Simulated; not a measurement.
# Ir4Eu2, r2SCAN +U: a self-consistent calculation at fixed positions

Program: an electronic-structure code (development build), plane waves with its own PAW datasets. The cell is a known structure type with other elements put in, at an estimated volume. It was generated, and needn't be a real material.

## Input

Lengths are in Å, energies in eV and positions fractional. Keys for the starting density, mixing and convergence are left out.

```yaml
crystal:
  lattice:
    - [0.0, 3.917873, 3.917873]
    - [3.917873, 0.0, 3.917873]
    - [3.917873, 3.917873, 0.0]
  symmetry: { detect: false, time_reversal: true }
  atoms:
    - { symbol: Ir, position: [0.625, 0.625, 0.625] }
    - { symbol: Ir, position: [0.125, 0.625, 0.625] }
    - { symbol: Ir, position: [0.625, 0.625, 0.125] }
    - { symbol: Ir, position: [0.625, 0.125, 0.625] }
    - { symbol: Eu, position: [0.0, 0.0, 0.0] }
    - { symbol: Eu, position: [0.25, 0.25, 0.25] }
kpoints:
  mp_grid: { grid: [4, 4, 4], shift: [0.0, 0.0, 0.0] }
magnetization:
  spin_polarized: false
scf:
  occupations: { method: fermi_dirac }
hamiltonian:
  pseudopotentials: { kind: paw }
  xc: r2scan
  hubbard:
    projectors: all-electron-ortho-atomic
    sites:
      - { species: Eu, l: f, u_eff: 2.48 }
      - { species: Ir, l: d, u_eff: 3.47 }
basis:
  ecutwfc: 500
```

## Result

- Free energy: -65332.8891 eV per cell, -10888.8148 eV per atom (its zero depends on the PAW datasets)
- Energy extrapolated to zero smearing: -65332.8062 eV per cell
- Valence electrons: 102
- k-points at the start of the run: 36
- Spin: not polarised

Electrons near each atom are the smooth valence density's integral over a sphere (radii in Å: Ir 1.40, Eu 1.40). The spheres may overlap, only waves up to 11 Å⁻¹ are summed, and the values aren't ionic charges.

| Atom | Electrons |
|---|---|
| Ir 1 | 16.00 |
| Ir 2 | 16.00 |
| Ir 3 | 16.00 |
| Ir 4 | 16.00 |
| Eu 5 | 14.59 |
| Eu 6 | 14.59 |

Eigenvalues of the Hubbard occupation matrices (for one spin):

- Ir 1 5d: 0.74 0.75 0.81 0.88 0.88
- Ir 2 5d: 0.75 0.75 0.81 0.87 0.88
- Ir 3 5d: 0.74 0.75 0.81 0.88 0.88
- Ir 4 5d: 0.75 0.75 0.81 0.87 0.88
- Eu 5 4f: 0.03 0.03 0.03 0.03 1.00 1.00 1.00
- Eu 6 4f: 0.03 0.03 0.03 0.03 1.00 1.00 1.00

Long-wave Fourier components of the smooth valence density, as its integral over the cell times exp(-iG·r), in electrons:

| h k l | d, Å | Re | Im |
|---|---|---|---|
| 0 1 0 | 4.524 | -6.28 | 6.29 |
| 1 0 0 | 4.524 | -6.29 | 6.28 |
| 0 0 1 | 4.524 | -6.28 | 6.28 |
| 1 1 1 | 4.524 | -6.28 | -6.28 |
| 1 -1 0 | 2.770 | 17.4 | 0.00 |
| 0 1 -1 | 2.770 | 17.4 | 0.00 |
| 1 0 -1 | 2.770 | 17.4 | 0.00 |
| 1 2 1 | 2.770 | 17.4 | 0.00 |
| 2 1 1 | 2.770 | 17.4 | 0.00 |
| 1 1 2 | 2.770 | 17.4 | 0.00 |
| 0 2 1 | 2.363 | 18.1 | 18.1 |
| 1 1 -1 | 2.363 | 18.1 | -18.1 |
| 1 2 0 | 2.363 | 18.1 | 18.1 |
| 1 -1 1 | 2.363 | 18.1 | -18.1 |

This state isn't known to be the ground state.
